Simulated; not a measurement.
# Mn5Se5, r2SCAN +U: a self-consistent calculation at fixed positions

Program: an electronic-structure code (development build), plane waves with its own PAW datasets. The cell is a slab in vacuum. It was generated, and needn't be a real material.

## Input

Lengths are in Å, energies in eV and positions fractional. Keys for the starting density, mixing and convergence are left out.

```yaml
crystal:
  lattice:
    - [4.255585, 0.0, 0.0]
    - [2.239439, 3.47118, 0.0]
    - [0.0, 0.0, 25.938146]
  atoms:
    - { symbol: Mn, position: [0.136731, 0.121528, 0.050755], spin: 4.5 }
    - { symbol: Mn, position: [0.436723, 0.548091, 0.180987], spin: 4.5 }
    - { symbol: Mn, position: [0.765732, 0.924673, 0.315054], spin: 4.5 }
    - { symbol: Mn, position: [0.118789, 0.282924, 0.447623], spin: 4.5 }
    - { symbol: Mn, position: [0.440908, 0.664596, 0.577264], spin: 4.5 }
    - { symbol: Se, position: [0.451318, 0.488818, 0.083881] }
    - { symbol: Se, position: [0.789353, 0.850927, 0.214761] }
    - { symbol: Se, position: [0.106133, 0.246835, 0.346318] }
    - { symbol: Se, position: [0.446626, 0.615859, 0.47851] }
    - { symbol: Se, position: [0.773813, 0.996062, 0.614081] }
kpoints:
  mp_grid: { grid: [5, 5, 1], shift: [0.0, 0.5, 0.0] }
magnetization:
  spin_polarized: true
scf:
  occupations: { method: fermi_dirac, width: 0.0664 }
hamiltonian:
  pseudopotentials: { kind: paw }
  xc: r2scan
  hubbard:
    projectors: all-electron-ortho-atomic
    sites: [{ species: Mn, l: d, u_eff: 2.86 }]
basis:
  ecutwfc: 500
```

## Result

- Free energy: -46915.1643 eV per cell, -4691.5164 eV per atom (its zero depends on the PAW datasets)
- Energy extrapolated to zero smearing: -46915.1479 eV per cell
- Valence electrons: 155
- k-points at the start of the run: 13
- Spin: collinear
- Total spin moment of the cell: about 5.0 μB

Electrons near each atom are the smooth valence density's integral over a sphere (radii in Å: Mn 1.40, Se 1.40). The spheres may overlap, only waves up to 11 Å⁻¹ are summed, and the values aren't ionic charges. The spin moments are the program's own, from other spheres that don't overlap.

| Atom | Electrons | Spin moment, μB |
|---|---|---|
| Mn 1 | 13.85 | 4.39 |
| Mn 2 | 13.97 | -4.39 |
| Mn 3 | 13.96 | 4.41 |
| Mn 4 | 13.96 | -4.39 |
| Mn 5 | 13.90 | 4.38 |
| Se 6 | 15.28 | 0.04 |
| Se 7 | 15.23 | -0.01 |
| Se 8 | 15.25 | 0.01 |
| Se 9 | 15.28 | -0.01 |
| Se 10 | 15.05 | -0.16 |

Long-wave Fourier components of the smooth valence density, as its integral over the cell times exp(-iG·r), in electrons:

| h k l | d, Å | Re | Im |
|---|---|---|---|
| 0 0 1 | 25.938 | -32.4 | -58.0 |
| 0 0 2 | 12.969 | 17.2 | -29.3 |
| 0 0 3 | 8.646 | -2.02 | -0.96 |
| 0 0 4 | 6.484 | -11.4 | -19.9 |
| 0 0 5 | 5.188 | 9.82 | -18.0 |
| 0 0 6 | 4.323 | -1.78 | 1.23 |
| 0 0 7 | 3.705 | -31.2 | -63.5 |
| 1 1 0 | 3.680 | 15.4 | -1.51 |
| 1 1 1 | 3.643 | 9.72 | 13.3 |
| 1 1 -1 | 3.643 | 3.57 | -3.37 |
| 1 0 0 | 3.576 | -12.9 | -4.73 |
| 1 0 1 | 3.542 | -3.05 | -8.50 |
| 1 0 -1 | 3.542 | 0.66 | -1.22 |
| 1 1 2 | 3.540 | 33.9 | -67.2 |

This state isn't known to be the ground state.
